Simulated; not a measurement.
# K2ScF6Na, r2SCAN: a self-consistent calculation at fixed positions

Program: an electronic-structure code (development build), plane waves with its own PAW datasets. The cell is a slab in vacuum. It was generated, and needn't be a real material.

## Input

Lengths are in Å, energies in eV and positions fractional. Keys for the starting density, mixing and convergence are left out.

```yaml
crystal:
  lattice:
    - [6.04413, 0.0, 0.0]
    - [2.977474, 5.122706, 0.0]
    - [0.0, 0.0, 20.83810801]
  atoms:
    - { symbol: K, position: [0.358157, 0.351471, 0.47258272] }
    - { symbol: K, position: [0.991022, 0.03949, 0.58804389] }
    - { symbol: Sc, position: [0.016607, 0.040889, 0.40790651] }
    - { symbol: F, position: [0.45457, 0.559068, 0.59088619] }
    - { symbol: F, position: [0.900027, 0.343278, 0.46796706] }
    - { symbol: F, position: [0.84353, 0.927037, 0.47233621] }
    - { symbol: F, position: [0.502795, 0.073104, 0.59209349] }
    - { symbol: F, position: [0.320335, 0.883759, 0.4612381] }
    - { symbol: F, position: [0.025143, 0.55406, 0.58390651] }
    - { symbol: Na, position: [0.651999, 0.718213, 0.52843214] }
kpoints:
  mp_grid: { grid: [4, 4, 1], shift: [0.0, 0.5, 0.0] }
magnetization:
  spin_polarized: false
scf:
  occupations: { method: fermi_dirac }
  lower_state_search: "off"
hamiltonian:
  pseudopotentials: { kind: paw }
  xc: r2scan
efield:
  axis: 3
  dipole_correction: true
basis:
  ecutwfc: 500
```

## Result

- Free energy: -11579.1493 eV per cell, -1157.9149 eV per atom (its zero depends on the PAW datasets)
- Energy extrapolated to zero smearing: -11579.0102 eV per cell
- Valence electrons: 80
- k-points at the start of the run: 8
- Spin: not polarised

Electrons near each atom are the smooth valence density's integral over a sphere (radii in Å: K 1.40, Sc 1.40, F 0.96, Na 1.40). The spheres may overlap, only waves up to 11 Å⁻¹ are summed, and the values aren't ionic charges.

| Atom | Electrons |
|---|---|
| K 1 | 7.81 |
| K 2 | 7.79 |
| Sc 3 | 9.72 |
| F 4 | 6.57 |
| F 5 | 6.70 |
| F 6 | 6.70 |
| F 7 | 6.57 |
| F 8 | 6.72 |
| F 9 | 6.58 |
| Na 10 | 8.44 |

Long-wave Fourier components of the smooth valence density, as its integral over the cell times exp(-iG·r), in electrons:

| h k l | d, Å | Re | Im |
|---|---|---|---|
| 0 0 1 | 20.838 | -72.2 | 5.88 |
| 0 0 2 | 10.419 | 51.8 | -9.16 |
| 0 0 3 | 6.946 | -26.0 | 7.79 |
| 1 0 0 | 5.226 | 6.18 | 1.06 |
| 0 0 4 | 5.210 | 2.62 | -1.36 |
| 1 1 0 | 5.186 | 5.45 | -3.92 |
| 0 1 0 | 5.123 | 9.80 | 1.70 |
| 1 0 1 | 5.069 | -5.92 | -7.38 |
| 1 0 -1 | 5.069 | -4.04 | 4.21 |
| 1 1 1 | 5.032 | -7.28 | -0.76 |
| 1 1 -1 | 5.032 | -0.38 | 8.47 |
| 0 1 1 | 4.975 | -11.1 | -7.21 |
| 0 1 -1 | 4.975 | -5.30 | 3.16 |
| 1 0 2 | 4.671 | 3.85 | 12.5 |

This state isn't known to be the ground state.
